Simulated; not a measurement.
# IrLa2In8, r2SCAN: a self-consistent calculation at fixed positions

Program: an electronic-structure code (development build), plane waves with its own PAW datasets. The cell is a slab in vacuum. It was generated, and needn't be a real material.

## Input

Lengths are in Å, energies in eV and positions fractional. Keys for the starting density, mixing and convergence are left out.

```yaml
crystal:
  lattice:
    - [4.832221, 0.0, 0.0]
    - [-0.047792, 4.826752, 0.0]
    - [0.0, 0.0, 26.76406318]
  atoms:
    - { symbol: Ir, position: [0.929973, 0.861673, 0.62964839] }
    - { symbol: La, position: [0.972405, 0.985648, 0.31848537] }
    - { symbol: La, position: [0.961233, 0.90473, 0.49222584] }
    - { symbol: In, position: [0.478944, 0.947539, 0.40580362] }
    - { symbol: In, position: [0.97771, 0.449424, 0.40471891] }
    - { symbol: In, position: [0.917739, 0.341565, 0.67950805] }
    - { symbol: In, position: [0.431527, 0.826375, 0.68240996] }
    - { symbol: In, position: [0.924525, 0.388074, 0.57665869] }
    - { symbol: In, position: [0.451676, 0.901325, 0.57286218] }
    - { symbol: In, position: [0.49456, 0.481827, 0.31759004] }
    - { symbol: In, position: [0.465218, 0.407759, 0.49178679] }
kpoints:
  mp_grid: { grid: [4, 4, 1], shift: [0.5, 0.0, 0.0] }
magnetization:
  spin_polarized: true
scf:
  occupations: { method: fermi_dirac }
hamiltonian:
  pseudopotentials: { kind: paw }
  xc: r2scan
efield:
  axis: 3
  dipole_correction: true
basis:
  ecutwfc: 500
```

## Result

- Free energy: -69375.6005 eV per cell, -6306.8728 eV per atom (its zero depends on the PAW datasets)
- Energy extrapolated to zero smearing: -69375.4953 eV per cell
- Valence electrons: 143
- k-points at the start of the run: 8
- Spin: collinear, with every site's spin moment under 0.01 μB

Electrons near each atom are the smooth valence density's integral over a sphere (radii in Å: Ir 1.40, La 1.40, In 1.40). The spheres may overlap, only waves up to 11 Å⁻¹ are summed, and the values aren't ionic charges.

| Atom | Electrons |
|---|---|
| Ir 1 | 15.97 |
| La 2 | 8.16 |
| La 3 | 8.25 |
| In 4 | 11.45 |
| In 5 | 11.45 |
| In 6 | 11.43 |
| In 7 | 11.37 |
| In 8 | 11.55 |
| In 9 | 11.51 |
| In 10 | 11.43 |
| In 11 | 11.44 |

Long-wave Fourier components of the smooth valence density, as its integral over the cell times exp(-iG·r), in electrons:

| h k l | d, Å | Re | Im |
|---|---|---|---|
| 0 0 1 | 26.764 | -100 | 10.1 |
| 0 0 2 | 13.382 | 14.8 | -12.9 |
| 0 0 3 | 8.921 | 36.1 | 6.89 |
| 0 0 4 | 6.691 | -25.5 | 2.33 |
| 0 0 5 | 5.353 | -6.30 | -6.41 |
| 1 0 0 | 4.832 | 4.87 | 8.72 |
| 0 1 0 | 4.827 | 2.52 | 8.37 |
| 1 0 1 | 4.755 | -8.32 | 6.18 |
| 1 0 -1 | 4.755 | 1.63 | -17.6 |
| 0 1 1 | 4.750 | -10.5 | 4.13 |
| 0 1 -1 | 4.750 | 6.08 | -14.2 |
| 1 0 2 | 4.545 | 5.39 | -15.6 |
| 1 0 -2 | 4.545 | -8.90 | 13.7 |
| 0 1 2 | 4.540 | 10.5 | -13.4 |

This state isn't known to be the ground state.
